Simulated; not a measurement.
# K4O4Ag4, a composed functional: a self-consistent calculation at fixed positions

Program: an electronic-structure code (development build), plane waves with its own PAW datasets. The cell is disordered. It was generated, and needn't be a real material.

## Input

Lengths are in Å, energies in eV and positions fractional. Keys for the starting density, mixing and convergence are left out.

```yaml
crystal:
  lattice:
    - [6.900195, -0.619361, -0.043027]
    - [1.959741, 6.913618, 0.16113]
    - [-1.082164, -0.110681, 5.656277]
  atoms:
    - { symbol: K, position: [0.003276, 0.625703, 0.024506] }
    - { symbol: K, position: [0.399995, 0.510847, 0.713817] }
    - { symbol: K, position: [0.443448, 0.789453, 0.245313] }
    - { symbol: K, position: [0.726363, 0.32658, 0.229626] }
    - { symbol: O, position: [0.787096, 0.447378, 0.680039] }
    - { symbol: O, position: [0.249005, 0.31108, 0.187671] }
    - { symbol: O, position: [0.400791, 0.954101, 0.827241] }
    - { symbol: O, position: [0.093798, 0.399761, 0.414929] }
    - { symbol: Ag, position: [0.881323, 0.697102, 0.502565] }
    - { symbol: Ag, position: [0.07309, 0.082224, 0.003069] }
    - { symbol: Ag, position: [0.113586, 0.980612, 0.536027] }
    - { symbol: Ag, position: [0.704336, 0.116576, 0.691318] }
kpoints:
  mp_grid: { grid: [3, 3, 3], shift: [0.0, 0.0, 0.5] }
magnetization:
  spin_polarized: false
scf:
  occupations: { method: fermi_dirac }
  lower_state_search: "off"
hamiltonian:
  pseudopotentials: { kind: paw }
  xc: { exchange: r2scan, correlation: pbesol }
basis:
  ecutwfc: 500
```

## Result

- Free energy: -38904.0653 eV per cell, -3242.0054 eV per atom (its zero depends on the PAW datasets)
- Energy extrapolated to zero smearing: -38904.0412 eV per cell
- Valence electrons: 136
- k-points at the start of the run: 14
- Spin: not polarised

Electrons near each atom are the smooth valence density's integral over a sphere (radii in Å: K 1.40, O 0.95, Ag 1.40). The spheres may overlap, only waves up to 11 Å⁻¹ are summed, and the values aren't ionic charges.

| Atom | Electrons |
|---|---|
| K 1 | 7.89 |
| K 2 | 7.85 |
| K 3 | 7.85 |
| K 4 | 7.87 |
| O 5 | 5.49 |
| O 6 | 5.39 |
| O 7 | 5.43 |
| O 8 | 5.39 |
| Ag 9 | 17.96 |
| Ag 10 | 17.91 |
| Ag 11 | 17.93 |
| Ag 12 | 17.84 |

Long-wave Fourier components of the smooth valence density, as the integral over the cell of the density times exp(-iG·r), in electrons:

| h k l | d, Å | Re | Im |
|---|---|---|---|
| 0 1 0 | 7.063 | 18.2 | -4.07 |
| 1 0 0 | 6.689 | 31.2 | 2.96 |
| 0 0 1 | 5.653 | -18.3 | 13.2 |
| 1 1 0 | 5.362 | 10.3 | -8.92 |
| 1 0 -1 | 4.778 | 6.23 | -9.08 |
| 1 -1 0 | 4.472 | 5.32 | -15.0 |
| 0 1 -1 | 4.441 | -0.09 | -27.8 |
| 0 1 1 | 4.386 | 7.30 | -0.67 |
| 1 1 -1 | 4.241 | 15.1 | -24.7 |
| 1 0 1 | 3.969 | -18.5 | -19.7 |
| 1 -1 -1 | 3.724 | -2.43 | 20.6 |
| 1 1 1 | 3.614 | -7.53 | 0.59 |
| 0 2 0 | 3.531 | 14.7 | -16.1 |
| 1 2 0 | 3.384 | 23.4 | -34.4 |

This state isn't known to be the ground state.
